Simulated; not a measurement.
# Se4Tl2Fe2, RPBE: a self-consistent calculation at fixed positions

Program: an electronic-structure code (development build), plane waves with its own PAW datasets. The cell is strained, with displaced atoms. It was generated, and needn't be a real material.

## Input

Lengths are in Å, energies in eV and positions fractional. Keys for the starting density, mixing and convergence are left out.

```yaml
crystal:
  lattice:
    - [0.049054, 5.445801, -0.074923]
    - [6.04574, -2.66941, 0.097176]
    - [3.340674, 0.115537, -6.233451]
  atoms:
    - { symbol: Se, position: [0.513105, 0.075802, 0.701664] }
    - { symbol: Se, position: [0.491333, 0.934887, 0.2975] }
    - { symbol: Tl, position: [0.193469, 0.351377, 0.365158] }
    - { symbol: Tl, position: [0.838165, 0.659708, 0.621371] }
    - { symbol: Fe, position: [0.233838, 0.987053, 0.011376] }
    - { symbol: Fe, position: [0.742822, 0.008621, 0.000862] }
    - { symbol: Se, position: [0.163001, 0.345237, 0.918005] }
    - { symbol: Se, position: [0.814527, 0.618838, 0.11065] }
kpoints:
  mp_grid: { grid: [4, 4, 3], shift: [0.5, 0.5, 0.0] }
magnetization:
  spin_polarized: false
scf:
  occupations: { method: fermi_dirac }
  lower_state_search: "off"
hamiltonian:
  pseudopotentials: { kind: paw }
  xc: rpbe
basis:
  ecutwfc: 420
```

## Result

- Free energy: -53790.6802 eV per cell, -6723.8350 eV per atom (its zero depends on the PAW datasets)
- Energy extrapolated to zero smearing: -53790.5535 eV per cell
- Valence electrons: 122
- k-points at the start of the run: 24
- Spin: not polarised

Electrons near each atom are the smooth valence density's integral over a sphere (radii in Å: Se 1.40, Tl 1.40, Fe 1.40). The spheres may overlap, only waves up to 11 Å⁻¹ are summed, and the values aren't ionic charges.

| Atom | Electrons |
|---|---|
| Se 1 | 14.96 |
| Se 2 | 15.03 |
| Tl 3 | 11.15 |
| Tl 4 | 11.13 |
| Fe 5 | 15.71 |
| Fe 6 | 15.80 |
| Se 7 | 15.01 |
| Se 8 | 14.93 |

Long-wave Fourier components of the smooth valence density, as its integral over the cell times exp(-iG·r), in electrons:

| h k l | d, Å | Re | Im |
|---|---|---|---|
| 0 0 1 | 6.264 | 29.2 | -3.93 |
| 0 1 1 | 5.544 | 25.4 | -0.90 |
| 0 1 0 | 5.378 | 23.7 | -2.12 |
| 1 0 0 | 4.863 | -5.28 | 0.47 |
| 1 -1 0 | 4.852 | -6.53 | -1.63 |
| 1 0 1 | 4.369 | 11.4 | 0.49 |
| 1 -1 -1 | 4.232 | 1.92 | 2.87 |
| 1 -1 1 | 3.533 | 12.5 | 0.86 |
| 0 1 2 | 3.503 | 25.9 | -1.03 |
| 1 0 -1 | 3.468 | 12.4 | -1.20 |
| 0 1 -1 | 3.379 | 1.48 | -3.91 |
| 1 1 1 | 3.265 | -12.7 | -2.78 |
| 1 -2 -1 | 3.200 | -23.6 | -0.11 |
| 0 0 2 | 3.132 | 12.0 | -3.33 |

This state isn't known to be the ground state.
